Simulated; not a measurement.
# WCd, PBEsol: a self-consistent calculation at fixed positions

Program: an electronic-structure code (development build), plane waves with its own PAW datasets. The cell is a known structure type with other elements put in, then strained and with its atoms displaced. It was generated, and needn't be a real material.

## Input

Lengths are in Å, energies in eV and positions fractional. Keys for the starting density, mixing and convergence are left out.

```yaml
crystal:
  lattice:
    - [3.144131, -0.006449, 0.008611]
    - [-0.006449, 3.159124, -0.010227]
    - [0.010553, -0.012534, 3.843239]
  atoms:
    - { symbol: W, position: [0.034162, 0.021952, 0.994029] }
    - { symbol: Cd, position: [0.524269, 0.464112, 0.570295] }
kpoints:
  mp_grid: { grid: [6, 6, 5], shift: [0.0, 0.5, 0.5] }
magnetization:
  spin_polarized: false
scf:
  occupations: { method: cold, width: 0.0158 }
  lower_state_search: "off"
hamiltonian:
  pseudopotentials: { kind: paw }
  xc: pbesol
basis:
  ecutwfc: 420
```

## Result

- Free energy: -18437.9351 eV per cell, -9218.9675 eV per atom (its zero depends on the PAW datasets)
- Energy extrapolated to zero smearing: -18437.9351 eV per cell
- Valence electrons: 34
- k-points at the start of the run: 90
- Spin: not polarised

Electrons near each atom are the smooth valence density's integral over a sphere (radii in Å: W 1.40, Cd 1.40). The spheres may overlap, only waves up to 11 Å⁻¹ are summed, and the values aren't ionic charges.

| Atom | Electrons |
|---|---|
| W 1 | 12.16 |
| Cd 2 | 19.06 |

Long-wave Fourier components of the smooth valence density, as its integral over the cell times exp(-iG·r), in electrons:

| h k l | d, Å | Re | Im |
|---|---|---|---|
| 0 0 1 | 3.843 | -4.75 | 6.98 |
| 0 1 0 | 3.159 | -5.95 | -4.19 |
| 1 0 0 | 3.144 | -6.22 | 0.47 |
| 0 1 -1 | 2.448 | 14.4 | 6.09 |
| 1 0 1 | 2.440 | 14.8 | -7.33 |
| 0 1 1 | 2.433 | 16.5 | -2.97 |
| 1 0 -1 | 2.427 | 16.1 | 1.86 |
| 1 -1 0 | 2.233 | 14.4 | -4.20 |
| 1 1 0 | 2.224 | 14.7 | -0.86 |
| 1 -1 1 | 1.938 | -2.39 | 6.30 |
| 1 1 -1 | 1.925 | -4.30 | -5.66 |
| 1 1 1 | 1.924 | -4.74 | 2.04 |
| 1 -1 -1 | 1.924 | -5.16 | -0.97 |
| 0 0 2 | 1.922 | 9.17 | -6.47 |

This state isn't known to be the ground state.
